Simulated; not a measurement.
# O3PbTi, r2SCAN: a self-consistent calculation at fixed positions

Program: an electronic-structure code (development build), plane waves with its own PAW datasets. The cell is strained, with displaced atoms. It was generated, and needn't be a real material.

## Input

Lengths are in Å, energies in eV and positions fractional. Keys for the starting density, mixing and convergence are left out.

```yaml
crystal:
  lattice:
    - [3.9899863, -0.00511553, -0.00994932]
    - [-0.00511553, 3.98412911, -0.00353462]
    - [-0.01053778, -0.00374368, 4.24280124]
  atoms:
    - { symbol: O, position: [0.49994608, 0.99691956, 0.59941697] }
    - { symbol: O, position: [0.99099582, 0.50953767, 0.60285774] }
    - { symbol: O, position: [0.4914631, 0.50123885, 0.13276007] }
    - { symbol: Pb, position: [0.98857103, 0.00823007, 0.99936434] }
    - { symbol: Ti, position: [0.49273988, 0.50018471, 0.52716183] }
kpoints:
  mp_grid: { grid: [5, 5, 4], shift: [0.0, 0.0, 0.0] }
magnetization:
  spin_polarized: true
scf:
  occupations: { method: fermi_dirac }
hamiltonian:
  pseudopotentials: { kind: paw }
  xc: r2scan
basis:
  ecutwfc: 500
```

## Result

- Free energy: -16135.6330 eV per cell, -3227.1266 eV per atom (its zero depends on the PAW datasets)
- Energy extrapolated to zero smearing: -16135.6330 eV per cell
- Valence electrons: 44
- k-points at the start of the run: 51
- Spin: collinear, with every site's spin moment under 0.01 μB

Electrons near each atom are the smooth valence density's integral over a sphere (radii in Å: O 0.95, Pb 1.40, Ti 1.40). The spheres may overlap, only waves up to 11 Å⁻¹ are summed, and the values aren't ionic charges.

| Atom | Electrons |
|---|---|
| O 1 | 5.70 |
| O 2 | 5.70 |
| O 3 | 5.77 |
| Pb 4 | 11.76 |
| Ti 5 | 12.10 |

Long-wave Fourier components of the smooth valence density, as the integral over the cell of the density times exp(-iG·r), in electrons:

| h k l | d, Å | Re | Im |
|---|---|---|---|
| 0 0 1 | 4.243 | -3.99 | 3.86 |
| 1 0 0 | 3.990 | -4.35 | 0.30 |
| 0 1 0 | 3.984 | -4.34 | -0.02 |
| 1 0 -1 | 2.914 | 11.5 | -1.73 |
| 0 1 -1 | 2.907 | 11.2 | -2.70 |
| 0 1 1 | 2.902 | 10.8 | 1.41 |
| 1 0 1 | 2.899 | 10.9 | 2.66 |
| 1 -1 0 | 2.823 | 9.38 | 1.02 |
| 1 1 0 | 2.816 | 9.38 | 0.56 |
| 1 -1 -1 | 2.353 | 7.94 | 7.06 |
| 1 1 -1 | 2.351 | 8.21 | 6.24 |
| 1 -1 1 | 2.348 | 8.60 | -5.33 |
| 1 1 1 | 2.341 | 8.40 | -6.16 |
| 0 0 2 | 2.121 | 11.2 | -11.3 |

This state isn't known to be the ground state.
